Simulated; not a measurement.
# Zn4Ge6Cl2, r2SCAN: a self-consistent calculation at fixed positions

Program: an electronic-structure code (development build), plane waves with its own PAW datasets. The cell is a crystal's, with a point defect. It was generated, and needn't be a real material.

## Input

Lengths are in Å, energies in eV and positions fractional. Keys for the starting density, mixing and convergence are left out.

```yaml
crystal:
  lattice:
    - [3.827867, 4.377564, 0.014372]
    - [3.848198, -4.395597, 0.046974]
    - [1.306327, 0.023723, -7.135964]
  atoms:
    - { symbol: Zn, position: [0.149024, 0.861548, 0.99538] }
    - { symbol: Zn, position: [0.838799, 0.148163, 0.489012] }
    - { symbol: Zn, position: [0.632475, 0.345439, 0.919119] }
    - { symbol: Ge, position: [0.349397, 0.645846, 0.416238] }
    - { symbol: Zn, position: [0.161944, 0.055415, 0.686588] }
    - { symbol: Ge, position: [0.078712, 0.165114, 0.186143] }
    - { symbol: Ge, position: [0.044744, 0.447574, 0.969948] }
    - { symbol: Ge, position: [0.447102, 0.040621, 0.459014] }
    - { symbol: Ge, position: [0.415401, 0.343759, 0.235248] }
    - { symbol: Ge, position: [0.325758, 0.413477, 0.738589] }
    - { symbol: Cl, position: [0.591437, 0.910452, 0.004161] }
    - { symbol: Cl, position: [0.909425, 0.595282, 0.506051] }
kpoints:
  mp_grid: { grid: [3, 3, 3], shift: [0.5, 0.5, 0.5] }
magnetization:
  spin_polarized: false
scf:
  occupations: { method: fermi_dirac }
  lower_state_search: "off"
hamiltonian:
  pseudopotentials: { kind: paw }
  xc: r2scan
total_charge: 1
basis:
  ecutwfc: 500
```

## Result

- Free energy: -41291.8111 eV per cell, -3440.9843 eV per atom (its zero depends on the PAW datasets)
- Energy extrapolated to zero smearing: -41291.7432 eV per cell
- Valence electrons: 145
- k-points at the start of the run: 14
- Spin: not polarised

Electrons near each atom are the smooth valence density's integral over a sphere (radii in Å: Zn 1.40, Ge 1.40, Cl 1.28). The spheres may overlap, only waves up to 11 Å⁻¹ are summed, and the values aren't ionic charges.

| Atom | Electrons |
|---|---|
| Zn 1 | 11.22 |
| Zn 2 | 11.22 |
| Zn 3 | 11.25 |
| Ge 4 | 12.91 |
| Zn 5 | 11.50 |
| Ge 6 | 13.41 |
| Ge 7 | 13.29 |
| Ge 8 | 13.27 |
| Ge 9 | 13.33 |
| Ge 10 | 13.17 |
| Cl 11 | 6.17 |
| Cl 12 | 6.14 |

Long-wave Fourier components of the smooth valence density, as its integral over the cell times exp(-iG·r), in electrons:

| h k l | d, Å | Re | Im |
|---|---|---|---|
| 0 0 1 | 7.146 | -0.12 | -3.95 |
| 0 1 0 | 5.744 | -1.05 | -31.2 |
| 1 0 0 | 5.711 | -2.09 | -34.9 |
| 1 0 1 | 4.787 | 14.3 | 5.15 |
| 0 1 1 | 4.781 | -14.7 | -8.63 |
| 1 -1 0 | 4.386 | 3.28 | 1.85 |
| 0 1 -1 | 4.225 | -10.6 | 1.43 |
| 1 0 -1 | 4.194 | 15.2 | -4.99 |
| 1 1 0 | 3.781 | 10.0 | 2.25 |
| 1 -1 1 | 3.751 | 11.1 | -12.0 |
| 1 -1 -1 | 3.726 | -5.26 | -9.82 |
| 1 1 1 | 3.609 | -3.84 | -1.46 |
| 0 0 2 | 3.573 | 21.3 | 9.68 |
| 1 0 2 | 3.231 | 1.06 | 3.10 |

This state isn't known to be the ground state.
